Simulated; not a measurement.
# Li2Sn3CuK2As2, r2SCAN +U: a self-consistent calculation at fixed positions

Program: an electronic-structure code (development build), plane waves with its own PAW datasets. The cell is a stack of two films. It was generated, and needn't be a real material.

## Input

Lengths are in Å, energies in eV and positions fractional. Keys for the starting density, mixing and convergence are left out.

```yaml
crystal:
  lattice:
    - [4.182483, 0.13078, -0.030858]
    - [2.2045, 3.785022, -0.025834]
    - [-0.118167, -0.046012, 16.085514]
  atoms:
    - { symbol: Li, position: [0.638131, 0.60441, 0.158972] }
    - { symbol: Sn, position: [0.28502, 0.316029, 0.041554] }
    - { symbol: Cu, position: [0.930316, 0.008386, 0.087704] }
    - { symbol: Li, position: [0.250078, 0.346172, 0.210343] }
    - { symbol: K, position: [0.944539, 0.926089, 0.689869] }
    - { symbol: K, position: [0.618012, 0.621816, 0.326985] }
    - { symbol: As, position: [0.059623, 0.844874, 0.461886] }
    - { symbol: As, position: [0.640531, 0.514606, 0.817627] }
    - { symbol: Sn, position: [0.334841, 0.16755, 0.88933] }
    - { symbol: Sn, position: [0.322243, 0.224299, 0.526544] }
kpoints:
  mp_grid: { grid: [5, 5, 2], shift: [0.5, 0.5, 0.0] }
magnetization:
  spin_polarized: false
scf:
  occupations: { method: fermi_dirac }
  lower_state_search: "off"
hamiltonian:
  pseudopotentials: { kind: paw }
  xc: r2scan
  hubbard:
    projectors: all-electron-ortho-atomic
    sites: [{ species: Cu, l: d, u_eff: 1.24 }]
basis:
  ecutwfc: 500
```

## Result

- Free energy: -37971.1517 eV per cell, -3797.1152 eV per atom (its zero depends on the PAW datasets)
- Energy extrapolated to zero smearing: -37971.1023 eV per cell
- Valence electrons: 115
- k-points at the start of the run: 26
- Spin: not polarised

Electrons near each atom are the smooth valence density's integral over a sphere (radii in Å: Li 1.40, Sn 1.40, Cu 1.40, K 1.40, As 1.40). The spheres may overlap, only waves up to 11 Å⁻¹ are summed, and the values aren't ionic charges.

| Atom | Electrons |
|---|---|
| Li 1 | 2.76 |
| Sn 2 | 12.51 |
| Cu 3 | 18.60 |
| Li 4 | 2.64 |
| K 5 | 7.88 |
| K 6 | 7.90 |
| As 7 | 14.18 |
| As 8 | 14.11 |
| Sn 9 | 12.33 |
| Sn 10 | 12.28 |

Eigenvalues of the Hubbard occupation matrices (for one spin):

- Cu 3 3d: 0.97 0.97 0.99 0.99 0.99

Long-wave Fourier components of the smooth valence density, as its integral over the cell times exp(-iG·r), in electrons:

| h k l | d, Å | Re | Im |
|---|---|---|---|
| 0 0 1 | 16.084 | 13.0 | 2.69 |
| 0 0 2 | 8.042 | 23.0 | 0.00 |
| 0 0 3 | 5.361 | -21.8 | -23.2 |
| 0 0 4 | 4.021 | -2.98 | -22.6 |
| 1 1 0 | 3.740 | 7.16 | 9.16 |
| 0 1 0 | 3.714 | 11.7 | -10.5 |
| 1 1 -1 | 3.655 | -6.15 | 2.92 |
| 1 1 1 | 3.631 | 2.70 | -6.80 |
| 0 1 -1 | 3.623 | -6.28 | -12.5 |
| 0 1 1 | 3.615 | 5.83 | -22.3 |
| 1 0 0 | 3.548 | 6.63 | -8.76 |
| 1 0 -1 | 3.472 | -3.03 | 14.1 |
| 1 0 1 | 3.458 | -3.33 | -5.34 |
| 1 1 -2 | 3.412 | -26.1 | 29.1 |

This state isn't known to be the ground state.
